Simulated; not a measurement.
# FeO, PBE0: a self-consistent calculation at fixed positions

Program: an electronic-structure code (development build), plane waves with its own PAW datasets. The cell is a known structure type with other elements put in, at an estimated volume. It was generated, and needn't be a real material.

## Input

Lengths are in Å, energies in eV and positions fractional. Keys for the starting density, mixing and convergence are left out.

```yaml
crystal:
  lattice:
    - [0.0, 1.982229, 1.982229]
    - [1.982229, 0.0, 1.982229]
    - [1.982229, 1.982229, 0.0]
  atoms:
    - { symbol: Fe, position: [0.0, 0.0, 0.0] }
    - { symbol: O, position: [0.5, 0.5, 0.5] }
kpoints:
  mp_grid: { grid: [5, 5, 5], shift: [0, 0, 0] }
magnetization:
  spin_polarized: false
scf:
  occupations: { method: fermi_dirac }
hamiltonian:
  pseudopotentials: { kind: paw }
  xc: pbe0
basis:
  ecutwfc: 420
```

## Result

The hybrid ran on the mesh above. Its free energy and density were then corrected to a 8×8×8 mesh, by adding the change that a PBE run showed between the two meshes.

- Free energy: -5045.2657 eV per cell, -2522.6329 eV per atom (its zero depends on the PAW datasets)
- Valence electrons: 22
- k-points at the start of the run: 10
- Spin: not polarised

Electrons near each atom are the smooth valence density's integral over a sphere (radii in Å: Fe 1.40, O 0.95). The spheres may overlap, only waves up to 11 Å⁻¹ are summed, and the values aren't ionic charges.

| Atom | Electrons |
|---|---|
| Fe 1 | 16.67 |
| O 2 | 5.90 |

Long-wave Fourier components of the smooth valence density, as its integral over the cell times exp(-iG·r), in electrons:

| h k l | d, Å | Re | Im |
|---|---|---|---|
| 0 1 0 | 2.289 | 5.99 | 0.00 |
| 1 0 0 | 2.289 | 5.99 | 0.00 |
| 1 1 1 | 2.289 | 5.99 | 0.00 |
| 0 0 1 | 2.289 | 5.99 | 0.00 |
| 0 1 1 | 1.982 | 11.4 | 0.00 |
| 1 0 1 | 1.982 | 11.4 | 0.00 |
| 1 1 0 | 1.982 | 11.4 | 0.00 |
| 1 1 2 | 1.402 | 6.95 | 0.00 |
| 1 2 1 | 1.402 | 6.95 | 0.00 |
| 1 -1 0 | 1.402 | 6.95 | 0.00 |
| 2 1 1 | 1.402 | 6.95 | 0.00 |
| 0 1 -1 | 1.402 | 6.95 | 0.00 |
| 1 0 -1 | 1.402 | 6.95 | 0.00 |
| 0 2 1 | 1.195 | 2.95 | 0.00 |

This state isn't known to be the ground state.
